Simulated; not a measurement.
# Mn2F8Zr4, PBEsol +U: a self-consistent calculation at fixed positions

Program: an electronic-structure code (development build), plane waves with its own PAW datasets. The cell is a known structure type with other elements put in, at an estimated volume. It was generated, and needn't be a real material.

## Input

Lengths are in Å, energies in eV and positions fractional. Keys for the starting density, mixing and convergence are left out.

```yaml
crystal:
  lattice:
    - [3.20911126, 0.0, 0.0]
    - [0.0, 9.20397217, 0.0]
    - [-0.23948969, 0.0, 5.50735398]
  atoms:
    - { symbol: Mn, position: [0.0, 0.0, 0.0] }
    - { symbol: Mn, position: [0.0, 0.5, 0.5] }
    - { symbol: F, position: [0.5671, 0.45, 0.268] }
    - { symbol: F, position: [0.4329, 0.95, 0.232] }
    - { symbol: F, position: [0.4329, 0.55, 0.732] }
    - { symbol: F, position: [0.5671, 0.05, 0.768] }
    - { symbol: Zr, position: [0.5137, 0.1825, 0.423] }
    - { symbol: Zr, position: [0.4863, 0.6825, 0.077] }
    - { symbol: Zr, position: [0.4863, 0.8175, 0.577] }
    - { symbol: Zr, position: [0.5137, 0.3175, 0.923] }
    - { symbol: F, position: [0.0073, 0.1881, 0.1283] }
    - { symbol: F, position: [0.9927, 0.6881, 0.3717] }
    - { symbol: F, position: [0.9927, 0.8119, 0.8717] }
    - { symbol: F, position: [0.0073, 0.3119, 0.6283] }
kpoints:
  mp_grid: { grid: [6, 2, 3], shift: [0.0, 0.5, 0.0] }
magnetization:
  spin_polarized: false
scf:
  occupations: { method: fermi_dirac, width: 0.0116 }
  lower_state_search: "off"
hamiltonian:
  pseudopotentials: { kind: paw }
  xc: pbesol
  hubbard: { projectors: atomic, sites: [{ species: Mn, l: d, u_eff: 2.26 }] }
basis:
  ecutwfc: 420
```

## Result

- Free energy: -30644.8297 eV per cell, -2188.9164 eV per atom (its zero depends on the PAW datasets)
- Energy extrapolated to zero smearing: -30644.8280 eV per cell
- Valence electrons: 134
- k-points at the start of the run: 10
- Spin: not polarised

Electrons near each atom are the smooth valence density's integral over a sphere (radii in Å: Mn 1.40, F 0.96, Zr 1.40). The spheres may overlap, only waves up to 11 Å⁻¹ are summed, and the values aren't ionic charges.

| Atom | Electrons |
|---|---|
| Mn 1 | 15.55 |
| Mn 2 | 15.55 |
| F 3 | 6.76 |
| F 4 | 6.76 |
| F 5 | 6.76 |
| F 6 | 6.76 |
| Zr 7 | 10.22 |
| Zr 8 | 10.22 |
| Zr 9 | 10.22 |
| Zr 10 | 10.22 |
| F 11 | 6.82 |
| F 12 | 6.82 |
| F 13 | 6.82 |
| F 14 | 6.82 |

Eigenvalues of the Hubbard occupation matrices (for one spin):

- Mn 1 3d: 0.20 0.24 0.90 0.92 0.95
- Mn 2 3d: 0.20 0.24 0.90 0.92 0.95

Long-wave Fourier components of the smooth valence density, as its integral over the cell times exp(-iG·r), in electrons:

| h k l | d, Å | Re | Im |
|---|---|---|---|
| 0 1 1 | 4.726 | 21.9 | 0.00 |
| 0 1 -1 | 4.726 | 21.9 | 0.00 |
| 0 2 0 | 4.602 | 5.38 | 0.00 |
| 0 2 1 | 3.531 | -7.94 | 0.00 |
| 0 2 -1 | 3.531 | 7.94 | 0.00 |
| 1 0 0 | 3.206 | -1.59 | 0.00 |
| 1 1 0 | 3.028 | 3.70 | 0.00 |
| 1 -1 0 | 3.028 | -3.70 | 0.00 |
| 0 0 2 | 2.754 | 11.3 | 0.00 |
| 1 1 -1 | 2.700 | 38.0 | 0.00 |
| 1 -1 -1 | 2.700 | 38.0 | 0.00 |
| 0 3 1 | 2.680 | 25.7 | 0.00 |
| 0 3 -1 | 2.680 | 25.7 | 0.00 |
| 0 1 2 | 2.638 | -1.89 | 0.00 |

This state isn't known to be the ground state.
